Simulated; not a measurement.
# Pt4Dy2, PBE: a self-consistent calculation at fixed positions

Program: an electronic-structure code (development build), plane waves with its own PAW datasets. The cell is strained, with displaced atoms. It was generated, and needn't be a real material.

## Input

Lengths are in Å, energies in eV and positions fractional. Keys for the starting density, mixing and convergence are left out.

```yaml
crystal:
  lattice:
    - [-0.043226, 3.767832, 3.67905]
    - [3.851296, -0.037512, 3.673335]
    - [3.907193, 3.818015, -0.093409]
  atoms:
    - { symbol: Pt, position: [0.622265, 0.657792, 0.617685] }
    - { symbol: Pt, position: [0.092616, 0.653162, 0.633323] }
    - { symbol: Pt, position: [0.710756, 0.644023, 0.064834] }
    - { symbol: Pt, position: [0.648732, 0.099389, 0.688227] }
    - { symbol: Dy, position: [0.037147, 0.939122, 0.014039] }
    - { symbol: Dy, position: [0.229193, 0.249698, 0.313869] }
kpoints:
  mp_grid: { grid: [4, 4, 4], shift: [0.0, 0.5, 0.0] }
magnetization:
  spin_polarized: false
scf:
  occupations: { method: fermi_dirac }
  lower_state_search: "off"
hamiltonian:
  pseudopotentials: { kind: paw }
  xc: pbe
basis:
  ecutwfc: 420
```

## Result

- Free energy: -71297.8862 eV per cell, -11882.9810 eV per atom (its zero depends on the PAW datasets)
- Energy extrapolated to zero smearing: -71297.1134 eV per cell
- Valence electrons: 112
- k-points at the start of the run: 32
- Spin: not polarised

Electrons near each atom are the smooth valence density's integral over a sphere (radii in Å: Pt 1.40, Dy 1.40). The spheres may overlap, only waves up to 11 Å⁻¹ are summed, and the values aren't ionic charges.

| Atom | Electrons |
|---|---|
| Pt 1 | 17.21 |
| Pt 2 | 17.53 |
| Pt 3 | 17.63 |
| Pt 4 | 17.42 |
| Dy 5 | 18.11 |
| Dy 6 | 18.00 |

Long-wave Fourier components of the smooth valence density, as its integral over the cell times exp(-iG·r), in electrons:

| h k l | d, Å | Re | Im |
|---|---|---|---|
| 0 0 1 | 4.477 | -2.81 | 11.7 |
| 1 0 0 | 4.397 | 7.16 | 7.82 |
| 0 1 0 | 4.391 | 1.56 | 16.4 |
| 1 1 1 | 4.330 | -4.33 | 2.61 |
| 0 1 1 | 3.900 | -4.82 | 9.81 |
| 1 0 1 | 3.811 | -6.00 | 0.86 |
| 1 1 0 | 3.721 | -10.8 | 3.15 |
| 1 1 2 | 2.729 | 18.1 | -15.3 |
| 1 0 -1 | 2.728 | 25.6 | 11.8 |
| 1 -1 0 | 2.722 | 21.3 | -7.76 |
| 0 1 -1 | 2.694 | 23.3 | 5.74 |
| 1 2 1 | 2.658 | 21.3 | 1.72 |
| 2 1 1 | 2.632 | 18.4 | -15.7 |
| 0 1 2 | 2.361 | 24.5 | 25.4 |

This state isn't known to be the ground state.
